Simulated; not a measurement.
# Ho2S2, PBE with spin-orbit coupling: a self-consistent calculation at fixed positions

Program: an electronic-structure code (development build), plane waves with its own PAW datasets. The cell is a known structure type with other elements put in, at an estimated volume. It was generated, and needn't be a real material.

## Input

Lengths are in Å, energies in eV and positions fractional. Keys for the starting density, mixing and convergence are left out.

```yaml
crystal:
  lattice:
    - [2.770423, 2.770423, 5.540846]
    - [5.540846, 2.770423, 2.770423]
    - [2.770423, 5.540846, 2.770423]
  atoms:
    - { symbol: Ho, position: [0.0, 0.0, 0.0], spin: 4, spin_axis: [0.40825, 0.8165, 0.40825] }
    - { symbol: Ho, position: [0.5, 0.5, 0.5], spin: 4, spin_axis: [0.40825, 0.8165, 0.40825] }
    - { symbol: S, position: [0.25, 0.25, 0.25] }
    - { symbol: S, position: [0.75, 0.75, 0.75] }
kpoints:
  mp_grid: { grid: [5, 5, 5], shift: [0.5, 0.5, 0.5] }
magnetization:
  noncollinear: true
  spin_orbit: true
scf:
  occupations: { method: methfessel_paxton, width: 0.2041 }
hamiltonian:
  pseudopotentials: { kind: paw_fr }
  xc: pbe
basis:
  ecutwfc: 420
```

## Result

- Free energy: -24477.4548 eV per cell, -6119.3637 eV per atom (its zero depends on the PAW datasets)
- Energy extrapolated to zero smearing: -24477.4488 eV per cell
- Valence electrons: 54
- k-points at the start of the run: 39
- Spin: spinor wavefunctions
- Total spin moment of the cell: about (3.6, 3.6, 3.6) μB

Electrons near each atom are the smooth valence density's integral over a sphere (radii in Å: Ho 1.40, S 1.32). The spheres may overlap, only waves up to 11 Å⁻¹ are summed, and the values aren't ionic charges. The spin moments are the program's own, under a smooth weight round each atom that overlaps its neighbours', so an atom can show some of a neighbour's spin and they needn't add up to the total.

| Atom | Electrons | Spin moment (x, y, z), μB |
|---|---|---|
| Ho 1 | 18.98 | 1.78, 1.78, 1.78 |
| Ho 2 | 18.98 | 1.78, 1.78, 1.78 |
| S 3 | 5.50 | 0.00, 0.00, 0.00 |
| S 4 | 5.50 | 0.00, 0.00, 0.00 |

Long-wave Fourier components of the smooth valence density, as its integral over the cell times exp(-iG·r), in electrons:

| h k l | d, Å | Re | Im |
|---|---|---|---|
| 1 0 1 | 3.199 | 22.4 | 0.00 |
| 0 1 1 | 3.199 | 22.4 | 0.00 |
| 1 1 0 | 3.199 | 22.4 | 0.00 |
| 2 2 2 | 3.199 | 22.3 | 0.00 |
| 1 1 2 | 2.770 | 30.2 | 0.00 |
| 1 2 1 | 2.770 | 30.2 | 0.00 |
| 2 1 1 | 2.770 | 30.2 | 0.00 |
| 1 -1 0 | 1.959 | 19.7 | 0.00 |
| 0 1 -1 | 1.959 | 19.7 | 0.00 |
| 3 2 3 | 1.959 | 19.7 | 0.00 |
| 1 0 -1 | 1.959 | 19.7 | 0.00 |
| 2 3 3 | 1.959 | 19.7 | 0.00 |
| 3 3 2 | 1.959 | 19.7 | 0.00 |
| 2 1 3 | 1.671 | 14.3 | 0.00 |

This state isn't known to be the ground state. An open f shell has many self-consistent states, and a run often ends in a higher one.
